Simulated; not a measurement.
# Pd5I2AlDy2As4Cu2, a composed functional: a self-consistent calculation at fixed positions

Program: an electronic-structure code (development build), plane waves with its own PAW datasets. The cell is a stack of two films. It was generated, and needn't be a real material.

## Input

Lengths are in Å, energies in eV and positions fractional. Keys for the starting density, mixing and convergence are left out.

```yaml
crystal:
  lattice:
    - [9.962052, -0.148123, -0.098519]
    - [0.342443, 3.974978, -0.040141]
    - [-0.081639, -0.076479, 8.155118]
  atoms:
    - { symbol: Pd, position: [0.241308, 0.280266, 0.151369] }
    - { symbol: I, position: [0.886657, 0.462604, 0.253682] }
    - { symbol: I, position: [0.593022, 0.128207, 0.050669] }
    - { symbol: Pd, position: [0.075066, 0.895083, 0.188842] }
    - { symbol: Pd, position: [0.112533, 0.362111, 0.437854] }
    - { symbol: Pd, position: [0.417311, 0.690221, 0.097917] }
    - { symbol: Pd, position: [0.444671, 0.195833, 0.351613] }
    - { symbol: Al, position: [0.265907, 0.772109, 0.404072] }
    - { symbol: Dy, position: [0.687789, 0.881946, 0.619191] }
    - { symbol: Dy, position: [0.20563, 0.377484, 0.84111] }
    - { symbol: As, position: [0.45667, 0.403618, 0.643795] }
    - { symbol: As, position: [0.44439, 0.888949, 0.856285] }
    - { symbol: As, position: [0.78139, 0.398011, 0.850102] }
    - { symbol: As, position: [0.10936, 0.886301, 0.631974] }
    - { symbol: Cu, position: [0.929157, 0.399301, 0.62649] }
    - { symbol: Cu, position: [0.934657, 0.918279, 0.849858] }
kpoints:
  mp_grid: { grid: [2, 5, 3], shift: [0.0, 0.0, 0.0] }
magnetization:
  spin_polarized: false
scf:
  occupations: { method: fermi_dirac }
  lower_state_search: "off"
hamiltonian:
  pseudopotentials: { kind: paw }
  xc:
    exchange: { pbe: { weight: 1.0, kappa: 0.648, mu: 0.2282 } }
    correlation: { pbe: { weight: 1.0, beta: 0.0858 } }
basis:
  ecutwfc: 420
```

## Result

- Free energy: -104255.9927 eV per cell, -6515.9995 eV per atom (its zero depends on the PAW datasets)
- Energy extrapolated to zero smearing: -104255.1598 eV per cell
- Valence electrons: 265
- k-points at the start of the run: 16
- Spin: not polarised

Electrons near each atom are the smooth valence density's integral over a sphere (radii in Å: Pd 1.40, I 1.40, Al 1.40, Dy 1.40, As 1.40, Cu 1.40). The spheres may overlap, only waves up to 11 Å⁻¹ are summed, and the values aren't ionic charges.

| Atom | Electrons |
|---|---|
| Pd 1 | 17.60 |
| I 2 | 15.10 |
| I 3 | 15.27 |
| Pd 4 | 17.40 |
| Pd 5 | 17.64 |
| Pd 6 | 17.68 |
| Pd 7 | 17.34 |
| Al 8 | 2.33 |
| Dy 9 | 17.90 |
| Dy 10 | 18.01 |
| As 11 | 14.07 |
| As 12 | 14.61 |
| As 13 | 14.21 |
| As 14 | 14.36 |
| Cu 15 | 18.68 |
| Cu 16 | 18.51 |

Long-wave Fourier components of the smooth valence density, as its integral over the cell times exp(-iG·r), in electrons:

| h k l | d, Å | Re | Im |
|---|---|---|---|
| 1 0 0 | 9.937 | 15.0 | -23.1 |
| 0 0 1 | 8.153 | 9.96 | 18.7 |
| 1 0 -1 | 6.360 | 8.97 | -13.8 |
| 1 0 1 | 6.247 | -46.9 | 2.39 |
| 2 0 0 | 4.968 | 29.3 | 7.92 |
| 2 0 -1 | 4.278 | -6.44 | 21.0 |
| 2 0 1 | 4.208 | -15.2 | 7.30 |
| 0 0 2 | 4.076 | -27.1 | -21.4 |
| 0 1 0 | 3.979 | -4.37 | -26.9 |
| 1 0 -2 | 3.796 | -23.8 | -3.45 |
| 1 1 0 | 3.788 | -25.4 | 6.93 |
| 1 0 2 | 3.747 | -20.4 | 7.62 |
| 1 -1 0 | 3.607 | -0.39 | 5.10 |
| 0 1 -1 | 3.603 | 28.2 | 9.26 |

This state isn't known to be the ground state.
